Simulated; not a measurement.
# Ni2CeSi2, r2SCAN: a self-consistent calculation at fixed positions

Program: an electronic-structure code (development build), plane waves with its own PAW datasets. The cell matches entry 1526699 of the Crystallography Open Database, at 0.969 times its volume per atom.

## Input

Lengths are in Å, energies in eV and positions fractional. Keys for the starting density, mixing and convergence are left out.

```yaml
crystal:
  lattice:
    - [-1.9919039, 1.9919039, 4.72804432]
    - [1.9919039, -1.9919039, 4.72804432]
    - [1.9919039, 1.9919039, -4.72804432]
  atoms:
    - { symbol: Ni, position: [0.75, 0.25, 0.5] }
    - { symbol: Ni, position: [0.25, 0.75, 0.5] }
    - { symbol: Ce, position: [0.0, 0.0, 0.0] }
    - { symbol: Si, position: [0.371, 0.371, 0.0] }
    - { symbol: Si, position: [0.629, 0.629, 0.0] }
kpoints:
  mp_grid: { grid: [5, 5, 6], shift: [0.5, 0.5, 0.0] }
magnetization:
  spin_polarized: false
scf:
  occupations: { method: fermi_dirac, width: 0.042 }
  lower_state_search: standard
hamiltonian:
  pseudopotentials: { kind: paw }
  xc: r2scan
basis:
  ecutwfc: 500
```

## Result

- Free energy: -19562.4265 eV per cell, -3912.4853 eV per atom (its zero depends on the PAW datasets)
- Energy extrapolated to zero smearing: -19562.4117 eV per cell
- Valence electrons: 56
- k-points at the start of the run: 48
- Spin: not polarised

Electrons near each atom are the smooth valence density's integral over a sphere (radii in Å: Ni 1.38, Ce 1.40, Si 1.40). The spheres may overlap, only waves up to 11 Å⁻¹ are summed, and the values aren't ionic charges.

| Atom | Electrons |
|---|---|
| Ni 1 | 18.08 |
| Ni 2 | 18.08 |
| Ce 3 | 9.37 |
| Si 4 | 3.80 |
| Si 5 | 3.80 |

Long-wave Fourier components of the smooth valence density, as its integral over the cell times exp(-iG·r), in electrons:

| h k l | d, Å | Re | Im |
|---|---|---|---|
| 1 1 -1 | 4.728 | -24.3 | 0.00 |
| 0 1 0 | 3.671 | 3.69 | 0.00 |
| 0 1 -1 | 3.671 | 3.69 | 0.00 |
| 1 0 0 | 3.671 | 3.69 | 0.00 |
| 1 0 -1 | 3.671 | 3.69 | 0.00 |
| 0 0 1 | 2.817 | -20.8 | 0.00 |
| 1 -1 0 | 2.817 | -20.8 | 0.00 |
| 1 2 -2 | 2.472 | 3.74 | 0.00 |
| 1 2 -1 | 2.472 | 3.75 | 0.00 |
| 2 1 -2 | 2.472 | 3.74 | 0.00 |
| 2 1 -1 | 2.472 | 3.75 | 0.00 |
| 0 2 -1 | 2.420 | 26.9 | 0.00 |
| 1 1 0 | 2.420 | 26.9 | 0.00 |
| 1 1 -2 | 2.420 | 26.9 | 0.00 |

This state isn't known to be the ground state.
